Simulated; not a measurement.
# Pt4Dy2, PBE: a self-consistent calculation at fixed positions

Program: an electronic-structure code (development build), plane waves with its own PAW datasets. The cell is strained, with displaced atoms. It was generated, and needn't be a real material.

## Input

Lengths are in Å, energies in eV and positions fractional. Keys for the starting density, mixing and convergence are left out.

```yaml
crystal:
  lattice:
    - [0.01876, 3.820212, 3.909678]
    - [3.697844, 0.076053, 3.852385]
    - [3.749945, 3.815019, 0.023953]
  atoms:
    - { symbol: Pt, position: [0.66008, 0.595068, 0.602324] }
    - { symbol: Pt, position: [0.164702, 0.564099, 0.609253] }
    - { symbol: Pt, position: [0.584557, 0.680171, 0.144238] }
    - { symbol: Pt, position: [0.581291, 0.175773, 0.608658] }
    - { symbol: Dy, position: [0.039777, 0.99211, 0.006835], spin: 5, spin_axis: [-0.58296, 0.77967, -0.22862] }
    - { symbol: Dy, position: [0.218529, 0.294671, 0.267039], spin: 5, spin_axis: [-0.77881, 0.47722, 0.40707] }
kpoints:
  mp_grid: { grid: [4, 4, 4], shift: [0.0, 0.0, 0.0] }
magnetization:
  noncollinear: true
  spin_orbit: false
scf:
  occupations: { method: cold, width: 0.1463 }
hamiltonian:
  pseudopotentials: { kind: paw }
  xc: pbe
basis:
  ecutwfc: 420
```

## Result

- Free energy: -71304.3939 eV per cell, -11884.0657 eV per atom (its zero depends on the PAW datasets)
- Energy extrapolated to zero smearing: -71304.3976 eV per cell
- Valence electrons: 112
- k-points at the start of the run: 36
- Spin: spinor wavefunctions
- Total spin moment of the cell: about (-7.0, 6.5, 0.9) μB

Electrons near each atom are the smooth valence density's integral over a sphere (radii in Å: Pt 1.40, Dy 1.40). The spheres may overlap, only waves up to 11 Å⁻¹ are summed, and the values aren't ionic charges. The spin moments are the program's own, under a smooth weight round each atom that overlaps its neighbours', so an atom can show some of a neighbour's spin and they needn't add up to the total.

| Atom | Electrons | Spin moment (x, y, z), μB |
|---|---|---|
| Pt 1 | 17.30 | -0.04, 0.04, 0.01 |
| Pt 2 | 17.74 | -0.05, 0.05, 0.01 |
| Pt 3 | 17.31 | -0.03, 0.03, 0.01 |
| Pt 4 | 17.69 | -0.05, 0.04, 0.01 |
| Dy 5 | 17.95 | -3.29, 3.02, 0.45 |
| Dy 6 | 18.05 | -3.29, 3.03, 0.44 |

Long-wave Fourier components of the smooth valence density, as its integral over the cell times exp(-iG·r), in electrons:

| h k l | d, Å | Re | Im |
|---|---|---|---|
| 1 1 1 | 4.417 | -1.63 | -7.61 |
| 1 0 0 | 4.386 | -6.54 | -5.34 |
| 0 0 1 | 4.382 | -10.4 | -1.07 |
| 0 1 0 | 4.301 | -12.8 | -0.62 |
| 1 1 0 | 3.868 | -3.13 | -1.82 |
| 1 0 1 | 3.778 | 3.33 | -4.83 |
| 0 1 1 | 3.714 | 19.8 | 6.05 |
| 2 1 1 | 2.732 | 21.4 | -0.57 |
| 1 0 -1 | 2.691 | 22.8 | -0.96 |
| 0 1 -1 | 2.675 | 23.4 | 8.37 |
| 1 1 2 | 2.674 | 22.1 | -1.23 |
| 1 2 1 | 2.667 | 18.9 | -7.37 |
| 1 -1 0 | 2.624 | 21.8 | 3.76 |
| 2 1 0 | 2.334 | 21.8 | 14.6 |

This state isn't known to be the ground state. An open f shell has many self-consistent states, and a run often ends in a higher one.
